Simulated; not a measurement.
# Sr2F2Bi2S4, r2SCAN: a self-consistent calculation at fixed positions

Program: an electronic-structure code (development build), plane waves with its own PAW datasets. The cell is strained, with displaced atoms. It was generated, and needn't be a real material.

## Input

Lengths are in Å, energies in eV and positions fractional. Keys for the starting density, mixing and convergence are left out.

```yaml
crystal:
  lattice:
    - [4.126602, -0.006682, 0.001697]
    - [-0.006682, 4.128727, -0.001431]
    - [0.005746, -0.004848, 14.008505]
  atoms:
    - { symbol: Sr, position: [0.240317, 0.248087, 0.101539] }
    - { symbol: Sr, position: [0.746011, 0.753583, 0.895638] }
    - { symbol: F, position: [0.733987, 0.242148, 0.999483] }
    - { symbol: F, position: [0.250849, 0.744297, 0.000136] }
    - { symbol: Bi, position: [0.248236, 0.237221, 0.626302] }
    - { symbol: Bi, position: [0.754809, 0.747815, 0.371082] }
    - { symbol: S, position: [0.261512, 0.257843, 0.374304] }
    - { symbol: S, position: [0.748448, 0.754982, 0.622993] }
    - { symbol: S, position: [0.238744, 0.253757, 0.811633] }
    - { symbol: S, position: [0.761861, 0.751369, 0.192421] }
kpoints:
  mp_grid: { grid: [4, 4, 2], shift: [0.0, 0.0, 0.5] }
magnetization:
  spin_polarized: false
scf:
  occupations: { method: fermi_dirac, width: 0.0973 }
  lower_state_search: "off"
hamiltonian:
  pseudopotentials: { kind: paw }
  xc: r2scan
basis:
  ecutwfc: 500
```

## Result

- Free energy: -37188.9724 eV per cell, -3718.8972 eV per atom (its zero depends on the PAW datasets)
- Energy extrapolated to zero smearing: -37188.9709 eV per cell
- Valence electrons: 88
- k-points at the start of the run: 16
- Spin: not polarised

Electrons near each atom are the smooth valence density's integral over a sphere (radii in Å: Sr 1.40, F 0.96, Bi 1.40, S 1.32). The spheres may overlap, only waves up to 11 Å⁻¹ are summed, and the values aren't ionic charges.

| Atom | Electrons |
|---|---|
| Sr 1 | 7.99 |
| Sr 2 | 7.99 |
| F 3 | 6.75 |
| F 4 | 6.75 |
| Bi 5 | 12.57 |
| Bi 6 | 12.61 |
| S 7 | 5.22 |
| S 8 | 5.22 |
| S 9 | 5.31 |
| S 10 | 5.34 |

Long-wave Fourier components of the smooth valence density, as the integral over the cell of the density times exp(-iG·r), in electrons:

| h k l | d, Å | Re | Im |
|---|---|---|---|
| 0 0 1 | 14.008 | 5.08 | -0.14 |
| 0 0 2 | 7.004 | 9.56 | 0.32 |
| 0 0 3 | 4.670 | 22.1 | 0.76 |
| 0 1 0 | 4.129 | 0.85 | 0.04 |
| 1 0 0 | 4.127 | 0.23 | -0.01 |
| 0 1 -1 | 3.961 | -8.92 | -0.92 |
| 0 1 1 | 3.959 | 8.54 | 0.70 |
| 1 0 1 | 3.959 | 8.35 | -0.42 |
| 1 0 -1 | 3.958 | -9.02 | 0.18 |
| 0 1 -2 | 3.558 | 17.6 | 0.67 |
| 1 0 2 | 3.557 | -18.5 | -1.02 |
| 0 1 2 | 3.556 | -17.2 | -1.64 |
| 1 0 -2 | 3.554 | 16.6 | -0.01 |
| 0 0 4 | 3.502 | -21.2 | -1.10 |

This state isn't known to be the ground state.
